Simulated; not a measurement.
# O4K2Pt2, a composed functional: a self-consistent calculation at fixed positions

Program: an electronic-structure code (development build), plane waves with its own PAW datasets. The cell is a known structure type with other elements put in, then strained and with its atoms displaced. It was generated, and needn't be a real material.

## Input

Lengths are in Å, energies in eV and positions fractional. Keys for the starting density, mixing and convergence are left out.

```yaml
crystal:
  lattice:
    - [3.790252, 0.000898, -0.002517]
    - [0.000898, 3.794165, -0.00013]
    - [-0.005223, -0.00027, 7.865386]
  atoms:
    - { symbol: O, position: [0.756799, 0.247307, 0.996909] }
    - { symbol: O, position: [0.225417, 0.740555, 0.985408] }
    - { symbol: K, position: [0.251731, 0.242407, 0.673573] }
    - { symbol: K, position: [0.725126, 0.75819, 0.349962] }
    - { symbol: Pt, position: [0.212211, 0.259253, 0.085019] }
    - { symbol: Pt, position: [0.729117, 0.734792, 0.925093] }
    - { symbol: O, position: [0.240163, 0.268721, 0.320063] }
    - { symbol: O, position: [0.75348, 0.76929, 0.681033] }
kpoints:
  mp_grid: { grid: [5, 5, 3], shift: [0.5, 0.0, 0.0] }
magnetization:
  spin_polarized: false
scf:
  occupations: { method: fermi_dirac, width: 0.0115 }
  lower_state_search: "off"
hamiltonian:
  pseudopotentials: { kind: paw }
  xc: { exchange: r2scan, correlation: pbe }
basis:
  ecutwfc: 500
```

## Result

- Free energy: -30420.3343 eV per cell, -3802.5418 eV per atom (its zero depends on the PAW datasets)
- Energy extrapolated to zero smearing: -30420.3329 eV per cell
- Valence electrons: 78
- k-points at the start of the run: 38
- Spin: not polarised

Electrons near each atom are the smooth valence density's integral over a sphere (radii in Å: O 0.95, K 1.40, Pt 1.40). The spheres may overlap, only waves up to 11 Å⁻¹ are summed, and the values aren't ionic charges.

| Atom | Electrons |
|---|---|
| O 1 | 5.91 |
| O 2 | 5.88 |
| K 3 | 7.92 |
| K 4 | 7.92 |
| Pt 5 | 17.82 |
| Pt 6 | 17.80 |
| O 7 | 5.71 |
| O 8 | 5.68 |

Long-wave Fourier components of the smooth valence density, as its integral over the cell times exp(-iG·r), in electrons:

| h k l | d, Å | Re | Im |
|---|---|---|---|
| 0 0 1 | 7.865 | 26.9 | 0.39 |
| 0 0 2 | 3.933 | 11.7 | 1.02 |
| 0 1 0 | 3.794 | -1.56 | -0.09 |
| 1 0 0 | 3.790 | 1.73 | 0.19 |
| 0 1 -1 | 3.417 | 8.98 | -1.27 |
| 0 1 1 | 3.417 | -13.2 | 0.47 |
| 1 0 -1 | 3.416 | 12.6 | 1.58 |
| 1 0 1 | 3.413 | -8.02 | -1.68 |
| 1 0 -2 | 2.731 | 18.4 | 5.90 |
| 0 1 -2 | 2.731 | 17.5 | 3.13 |
| 0 1 2 | 2.730 | -19.9 | 1.06 |
| 1 0 2 | 2.727 | -16.1 | -1.14 |
| 1 1 0 | 2.682 | -28.2 | -2.96 |
| 1 -1 0 | 2.681 | 27.9 | 4.85 |

This state isn't known to be the ground state.
